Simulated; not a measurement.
# Ba4Cd2Cl4, HSE06: a self-consistent calculation at fixed positions

Program: an electronic-structure code (development build), plane waves with its own PAW datasets. The cell is a known structure type with other elements put in, then strained and with its atoms displaced. It was generated, and needn't be a real material.

## Input

Lengths are in Å, energies in eV and positions fractional. Keys for the starting density, mixing and convergence are left out.

```yaml
crystal:
  lattice:
    - [4.732096, 0.144599, -0.059954]
    - [2.09203, -9.056045, 0.150333]
    - [0.105132, 0.166848, -8.432445]
  atoms:
    - { symbol: Ba, position: [0.278319, 0.409472, 0.38311] }
    - { symbol: Ba, position: [0.698368, 0.589371, 0.90509] }
    - { symbol: Ba, position: [0.488652, 0.057881, 0.727962] }
    - { symbol: Ba, position: [0.566752, 0.921618, 0.225651] }
    - { symbol: Cd, position: [0.092699, 0.813343, 0.572072] }
    - { symbol: Cd, position: [0.946782, 0.180466, 0.074868] }
    - { symbol: Cl, position: [0.04388, 0.871031, 0.91843] }
    - { symbol: Cl, position: [0.929827, 0.119898, 0.420979] }
    - { symbol: Cl, position: [0.321622, 0.337685, 0.993718] }
    - { symbol: Cl, position: [0.667636, 0.663242, 0.497323] }
kpoints:
  mp_grid: { grid: [3, 1, 1], shift: [0, 0, 0] }
magnetization:
  spin_polarized: false
scf:
  occupations: { method: cold, width: 0.1069 }
hamiltonian:
  pseudopotentials: { kind: paw }
  xc: hse06
basis:
  ecutwfc: 420
```

## Result

The hybrid ran on the mesh above. Its free energy and density were then corrected to a 4×2×2 mesh, by adding the change that a PBE run showed between the two meshes.

- Free energy: -44663.8750 eV per cell, -4466.3875 eV per atom (its zero depends on the PAW datasets)
- Valence electrons: 108
- k-points at the start of the run: 2
- Spin: not polarised

Electrons near each atom are the smooth valence density's integral over a sphere (radii in Å: Ba 1.40, Cd 1.40, Cl 1.28). The spheres may overlap, only waves up to 11 Å⁻¹ are summed, and the values aren't ionic charges.

| Atom | Electrons |
|---|---|
| Ba 1 | 7.30 |
| Ba 2 | 7.31 |
| Ba 3 | 7.34 |
| Ba 4 | 7.34 |
| Cd 5 | 18.75 |
| Cd 6 | 18.75 |
| Cl 7 | 6.22 |
| Cl 8 | 6.21 |
| Cl 9 | 6.24 |
| Cl 10 | 6.22 |

Long-wave Fourier components of the smooth valence density, as its integral over the cell times exp(-iG·r), in electrons:

| h k l | d, Å | Re | Im |
|---|---|---|---|
| 0 1 0 | 9.111 | 19.0 | 1.56 |
| 0 0 1 | 8.426 | 0.66 | -1.00 |
| 0 1 -1 | 6.308 | 16.9 | -25.9 |
| 0 1 1 | 6.071 | -17.4 | -24.7 |
| 1 0 0 | 4.641 | 20.5 | -1.23 |
| 0 2 0 | 4.555 | -14.3 | 0.14 |
| 1 1 0 | 4.508 | 14.6 | -0.74 |
| 0 0 2 | 4.213 | 26.8 | -9.61 |
| 1 0 1 | 4.123 | 5.56 | 7.69 |
| 0 2 -1 | 4.073 | 2.70 | -10.5 |
| 1 0 -1 | 4.010 | -3.16 | 10.7 |
| 1 1 1 | 3.996 | -9.26 | -12.8 |
| 1 1 -1 | 3.954 | 4.61 | -15.3 |
| 0 2 1 | 3.944 | -1.71 | -9.84 |

This state isn't known to be the ground state.
